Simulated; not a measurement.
# Fe6Ge6, r2SCAN: a self-consistent calculation at fixed positions

Program: an electronic-structure code (development build), plane waves with its own PAW datasets. The cell is a crystal's, with a point defect. It was generated, and needn't be a real material.

## Input

Lengths are in Å, energies in eV and positions fractional. Keys for the starting density, mixing and convergence are left out.

```yaml
crystal:
  lattice:
    - [2.54731, 4.387105, 0.019217]
    - [-2.501119, 4.360436, 0.014152]
    - [0.008065, 0.030678, 8.081762]
  atoms:
    - { symbol: Fe, position: [0.522777, 0.492583, 0.239174] }
    - { symbol: Fe, position: [0.471278, 9.0e-06, 0.246842] }
    - { symbol: Fe, position: [0.004921, 0.463932, 0.238764] }
    - { symbol: Fe, position: [0.046756, 0.474921, 0.733005] }
    - { symbol: Fe, position: [0.485644, 0.01001, 0.756281] }
    - { symbol: Fe, position: [0.498686, 0.500299, 0.771046] }
    - { symbol: Ge, position: [0.345186, 0.31956, 0.500416] }
    - { symbol: Ge, position: [0.663526, 0.667351, 0.516081] }
    - { symbol: Ge, position: [0.988653, 0.036673, 0.152535] }
    - { symbol: Ge, position: [0.990149, 0.028547, 0.856886] }
    - { symbol: Ge, position: [0.337518, 0.33366, 0.010822] }
    - { symbol: Ge, position: [0.673599, 0.667985, 0.982473] }
kpoints:
  mp_grid: { grid: [4, 4, 3], shift: [0.0, 0.5, 0.0] }
magnetization:
  spin_polarized: false
scf:
  occupations: { method: gaussian, width: 0.032 }
  lower_state_search: "off"
hamiltonian:
  pseudopotentials: { kind: paw }
  xc: r2scan
basis:
  ecutwfc: 500
```

## Result

- Free energy: -52726.7389 eV per cell, -4393.8949 eV per atom (its zero depends on the PAW datasets)
- Energy extrapolated to zero smearing: -52726.7351 eV per cell
- Valence electrons: 180
- k-points at the start of the run: 24
- Spin: not polarised

Electrons near each atom are the smooth valence density's integral over a sphere (radii in Å: Fe 1.40, Ge 1.40). The spheres may overlap, only waves up to 11 Å⁻¹ are summed, and the values aren't ionic charges.

| Atom | Electrons |
|---|---|
| Fe 1 | 16.05 |
| Fe 2 | 16.05 |
| Fe 3 | 16.11 |
| Fe 4 | 16.12 |
| Fe 5 | 16.17 |
| Fe 6 | 16.18 |
| Ge 7 | 13.14 |
| Ge 8 | 13.04 |
| Ge 9 | 13.23 |
| Ge 10 | 13.11 |
| Ge 11 | 13.37 |
| Ge 12 | 13.32 |

Long-wave Fourier components of the smooth valence density, as its integral over the cell times exp(-iG·r), in electrons:

| h k l | d, Å | Re | Im |
|---|---|---|---|
| 0 0 1 | 8.082 | 19.0 | 1.30 |
| 1 0 0 | 4.392 | -28.0 | -3.92 |
| 1 1 0 | 4.373 | -26.8 | -7.66 |
| 0 1 0 | 4.352 | -25.9 | -11.7 |
| 0 0 2 | 4.041 | -40.3 | -3.53 |
| 1 0 1 | 3.868 | 11.9 | -0.62 |
| 1 1 1 | 3.859 | 9.65 | -3.22 |
| 1 0 -1 | 3.850 | 8.68 | 3.29 |
| 0 1 1 | 3.835 | 6.73 | -3.39 |
| 1 1 -1 | 3.834 | 20.4 | -0.23 |
| 0 1 -1 | 3.829 | 14.4 | -1.06 |
| 1 0 2 | 2.982 | -3.95 | 0.22 |
| 1 1 2 | 2.979 | -1.24 | 11.3 |
| 1 0 -2 | 2.966 | -0.26 | 9.95 |

This state isn't known to be the ground state.
